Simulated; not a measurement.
# TbIn3, PBE: a self-consistent calculation at fixed positions

Program: an electronic-structure code (development build), plane waves with its own PAW datasets. The cell is disordered. It was generated, and needn't be a real material.

## Input

Lengths are in Å, energies in eV and positions fractional. Keys for the starting density, mixing and convergence are left out.

```yaml
crystal:
  lattice:
    - [5.106959, -0.514737, 0.353901]
    - [0.823452, 4.08426, 0.091066]
    - [-0.480683, -0.704582, 4.691252]
  atoms:
    - { symbol: Tb, position: [0.957838, 0.685786, 0.328264] }
    - { symbol: In, position: [0.785926, 0.201491, 0.834415] }
    - { symbol: In, position: [0.453815, 0.721119, 0.695562] }
    - { symbol: In, position: [0.439383, 0.120822, 0.267231] }
kpoints:
  mp_grid: { grid: [4, 5, 4], shift: [0.0, 0.0, 0.0] }
magnetization:
  spin_polarized: false
scf:
  occupations: { method: fermi_dirac }
  lower_state_search: "off"
hamiltonian:
  pseudopotentials: { kind: paw }
  xc: pbe
basis:
  ecutwfc: 420
```

## Result

- Free energy: -26732.3793 eV per cell, -6683.0948 eV per atom (its zero depends on the PAW datasets)
- Energy extrapolated to zero smearing: -26731.9533 eV per cell
- Valence electrons: 58
- k-points at the start of the run: 42
- Spin: not polarised

Electrons near each atom are the smooth valence density's integral over a sphere (radii in Å: Tb 1.40, In 1.40). The spheres may overlap, only waves up to 11 Å⁻¹ are summed, and the values aren't ionic charges.

| Atom | Electrons |
|---|---|
| Tb 1 | 16.91 |
| In 2 | 11.63 |
| In 3 | 11.64 |
| In 4 | 11.60 |

Long-wave Fourier components of the smooth valence density, as its integral over the cell times exp(-iG·r), in electrons:

| h k l | d, Å | Re | Im |
|---|---|---|---|
| 1 0 0 | 5.119 | -2.41 | 7.38 |
| 0 0 1 | 4.719 | -6.51 | -5.06 |
| 0 1 0 | 4.105 | 2.46 | 6.74 |
| 1 0 -1 | 3.476 | 3.69 | 12.9 |
| 1 0 1 | 3.464 | -6.32 | -5.32 |
| 1 1 0 | 3.368 | -3.48 | 6.20 |
| 0 1 -1 | 3.341 | -0.22 | -10.7 |
| 1 -1 0 | 3.059 | -12.2 | -7.08 |
| 1 1 -1 | 2.910 | -9.53 | -24.5 |
| 0 1 1 | 2.900 | 6.42 | -11.1 |
| 1 -1 1 | 2.698 | -26.5 | 3.47 |
| 1 1 1 | 2.599 | 20.6 | 18.2 |
| 2 0 0 | 2.560 | 12.9 | 15.9 |
| 1 -1 -1 | 2.453 | 21.0 | 6.08 |

This state isn't known to be the ground state.
